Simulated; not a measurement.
# AgSm, PBE: a self-consistent calculation at fixed positions

Program: an electronic-structure code (development build), plane waves with its own PAW datasets. The cell matches entry 1509544 of the Crystallography Open Database, at 0.980 times its volume per atom.

## Input

Lengths are in Å, energies in eV and positions fractional. Keys for the starting density, mixing and convergence are left out.

```yaml
crystal:
  lattice:
    - [3.648086, 0.0, 0.0]
    - [0.0, 3.648086, 0.0]
    - [0.0, 0.0, 3.648086]
  atoms:
    - { symbol: Ag, position: [0.0, 0.0, 0.0] }
    - { symbol: Sm, position: [0.5, 0.5, 0.5] }
kpoints:
  mp_grid: { grid: [5, 5, 5], shift: [0.5, 0.5, 0.5] }
magnetization:
  spin_polarized: false
scf:
  occupations: { method: fermi_dirac, width: 0.09 }
  lower_state_search: "off"
hamiltonian:
  pseudopotentials: { kind: paw }
  xc: pbe
basis:
  ecutwfc: 420
```

## Result

- Free energy: -15831.0473 eV per cell, -7915.5236 eV per atom (its zero depends on the PAW datasets)
- Energy extrapolated to zero smearing: -15830.6967 eV per cell
- Valence electrons: 35
- k-points at the start of the run: 10
- Spin: not polarised

Electrons near each atom are the smooth valence density's integral over a sphere (radii in Å: Ag 1.40, Sm 1.40). The spheres may overlap, only waves up to 11 Å⁻¹ are summed, and the values aren't ionic charges.

| Atom | Electrons |
|---|---|
| Ag 1 | 18.13 |
| Sm 2 | 13.71 |

Long-wave Fourier components of the smooth valence density, as its integral over the cell times exp(-iG·r), in electrons:

| h k l | d, Å | Re | Im |
|---|---|---|---|
| 0 0 1 | 3.648 | 4.08 | 0.00 |
| 0 1 0 | 3.648 | 4.08 | 0.00 |
| 1 0 0 | 3.648 | 4.08 | 0.00 |
| 0 1 1 | 2.580 | 18.5 | 0.00 |
| 0 1 -1 | 2.580 | 18.5 | 0.00 |
| 1 0 1 | 2.580 | 18.5 | 0.00 |
| 1 0 -1 | 2.580 | 18.5 | 0.00 |
| 1 1 0 | 2.580 | 18.5 | 0.00 |
| 1 -1 0 | 2.580 | 18.5 | 0.00 |
| 1 1 1 | 2.106 | 3.17 | 0.00 |
| 1 1 -1 | 2.106 | 3.17 | 0.00 |
| 1 -1 1 | 2.106 | 3.17 | 0.00 |
| 1 -1 -1 | 2.106 | 3.17 | 0.00 |
| 0 0 2 | 1.824 | 11.5 | 0.00 |

This state isn't known to be the ground state.
